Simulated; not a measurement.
# Br4Be2, r2SCAN: a self-consistent calculation at fixed positions

Program: an electronic-structure code (development build), plane waves with its own PAW datasets. The cell is strained, with displaced atoms. It was generated, and needn't be a real material.

## Input

Lengths are in Å, energies in eV and positions fractional. Keys for the starting density, mixing and convergence are left out.

```yaml
crystal:
  lattice:
    - [-0.119932, 0.100421, 5.553818]
    - [5.568414, -0.048389, -0.120494]
    - [2.798969, 5.038022, -2.742904]
  atoms:
    - { symbol: Br, position: [0.118179, 0.096096, 0.24555] }
    - { symbol: Br, position: [0.856029, 0.898362, 0.745134] }
    - { symbol: Br, position: [0.404418, 0.339394, 0.777777] }
    - { symbol: Br, position: [0.594923, 0.662358, 0.216869] }
    - { symbol: Be, position: [0.280271, 0.96801, 0.032996] }
    - { symbol: Be, position: [0.75644, 0.044966, 0.995223] }
kpoints:
  mp_grid: { grid: [4, 4, 4], shift: [0.0, 0.0, 0.0] }
magnetization:
  spin_polarized: false
scf:
  occupations: { method: tetrahedron }
  lower_state_search: "off"
hamiltonian:
  pseudopotentials: { kind: paw }
  xc: r2scan
basis:
  ecutwfc: 500
```

## Result

- Free energy: -11364.5957 eV per cell, -1894.0993 eV per atom (its zero depends on the PAW datasets)
- Valence electrons: 32
- k-points at the start of the run: 36
- Spin: not polarised

Electrons near each atom are the smooth valence density's integral over a sphere (radii in Å: Br 1.40, Be 1.31). The spheres may overlap, only waves up to 11 Å⁻¹ are summed, and the values aren't ionic charges.

| Atom | Electrons |
|---|---|
| Br 1 | 6.20 |
| Br 2 | 6.11 |
| Br 3 | 6.19 |
| Br 4 | 6.21 |
| Be 5 | 2.03 |
| Be 6 | 2.15 |

Long-wave Fourier components of the smooth valence density, as its integral over the cell times exp(-iG·r), in electrons:

| h k l | d, Å | Re | Im |
|---|---|---|---|
| 0 0 1 | 5.109 | 4.30 | -0.09 |
| 1 0 0 | 4.950 | -1.67 | 0.61 |
| 0 1 0 | 4.920 | 5.04 | 0.13 |
| 0 1 1 | 4.853 | 3.63 | -0.42 |
| 1 0 -1 | 4.803 | 0.32 | 0.46 |
| 1 -1 -1 | 4.015 | -0.57 | 0.08 |
| 1 1 0 | 3.847 | 0.94 | 0.10 |
| 1 -1 0 | 3.217 | 11.9 | 0.51 |
| 1 -1 -2 | 3.100 | -12.1 | 0.12 |
| 1 1 1 | 3.094 | -11.9 | -0.86 |
| 1 1 -1 | 3.053 | 11.9 | 0.29 |
| 1 0 1 | 2.950 | -2.09 | -0.39 |
| 0 1 -1 | 2.926 | -1.27 | 0.12 |
| 0 1 2 | 2.884 | 0.58 | -0.47 |

This state isn't known to be the ground state.
